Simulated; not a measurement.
# Sn2Lu2Au2, r2SCAN: a self-consistent calculation at fixed positions

Program: an electronic-structure code (development build), plane waves with its own PAW datasets. The cell is a known structure type with other elements put in, then strained and with its atoms displaced. It was generated, and needn't be a real material.

## Input

Lengths are in Å, energies in eV and positions fractional. Keys for the starting density, mixing and convergence are left out.

```yaml
crystal:
  lattice:
    - [4.622498, -0.02368, -0.070818]
    - [-2.331756, 3.96272, -0.033959]
    - [-0.110498, -0.12498, 7.259839]
  atoms:
    - { symbol: Sn, position: [0.375589, 0.675644, 0.317372] }
    - { symbol: Sn, position: [0.605544, 0.257441, 0.811509] }
    - { symbol: Lu, position: [0.003575, 0.979176, 0.007506] }
    - { symbol: Lu, position: [0.037574, 0.015646, 0.520867] }
    - { symbol: Au, position: [0.345345, 0.651081, 0.676162] }
    - { symbol: Au, position: [0.679378, 0.345034, 0.213961] }
kpoints:
  mp_grid: { grid: [5, 5, 3], shift: [0.5, 0.0, 0.5] }
magnetization:
  spin_polarized: false
scf:
  occupations: { method: gaussian, width: 0.1344 }
  lower_state_search: "off"
hamiltonian:
  pseudopotentials: { kind: paw }
  xc: r2scan
basis:
  ecutwfc: 500
```

## Result

- Free energy: -67895.5627 eV per cell, -11315.9271 eV per atom (its zero depends on the PAW datasets)
- Energy extrapolated to zero smearing: -67895.5590 eV per cell
- Valence electrons: 116
- k-points at the start of the run: 38
- Spin: not polarised

Electrons near each atom are the smooth valence density's integral over a sphere (radii in Å: Sn 1.40, Lu 1.40, Au 1.40). The spheres may overlap, only waves up to 11 Å⁻¹ are summed, and the values aren't ionic charges.

| Atom | Electrons |
|---|---|
| Sn 1 | 12.52 |
| Sn 2 | 12.53 |
| Lu 3 | 22.83 |
| Lu 4 | 22.93 |
| Au 5 | 18.15 |
| Au 6 | 18.01 |

Long-wave Fourier components of the smooth valence density, as the integral over the cell of the density times exp(-iG·r), in electrons:

| h k l | d, Å | Re | Im |
|---|---|---|---|
| 0 0 1 | 7.254 | -4.14 | 0.71 |
| 1 -1 0 | 4.008 | 17.9 | -3.31 |
| 1 0 0 | 3.969 | 9.58 | -4.82 |
| 0 1 0 | 3.949 | 17.7 | -0.68 |
| 0 0 2 | 3.627 | 3.73 | -9.77 |
| 1 0 -1 | 3.548 | -8.26 | 16.9 |
| 1 -1 -1 | 3.521 | 6.85 | -16.7 |
| 0 1 -1 | 3.520 | 7.26 | -15.3 |
| 1 -1 1 | 3.495 | -7.29 | -13.3 |
| 1 0 1 | 3.419 | 13.2 | 15.7 |
| 0 1 1 | 3.418 | -0.46 | -4.52 |
| 1 0 -2 | 2.738 | 50.0 | -0.33 |
| 0 1 -2 | 2.719 | 39.8 | 5.05 |
| 1 -1 -2 | 2.701 | 40.6 | 2.47 |

This state isn't known to be the ground state.
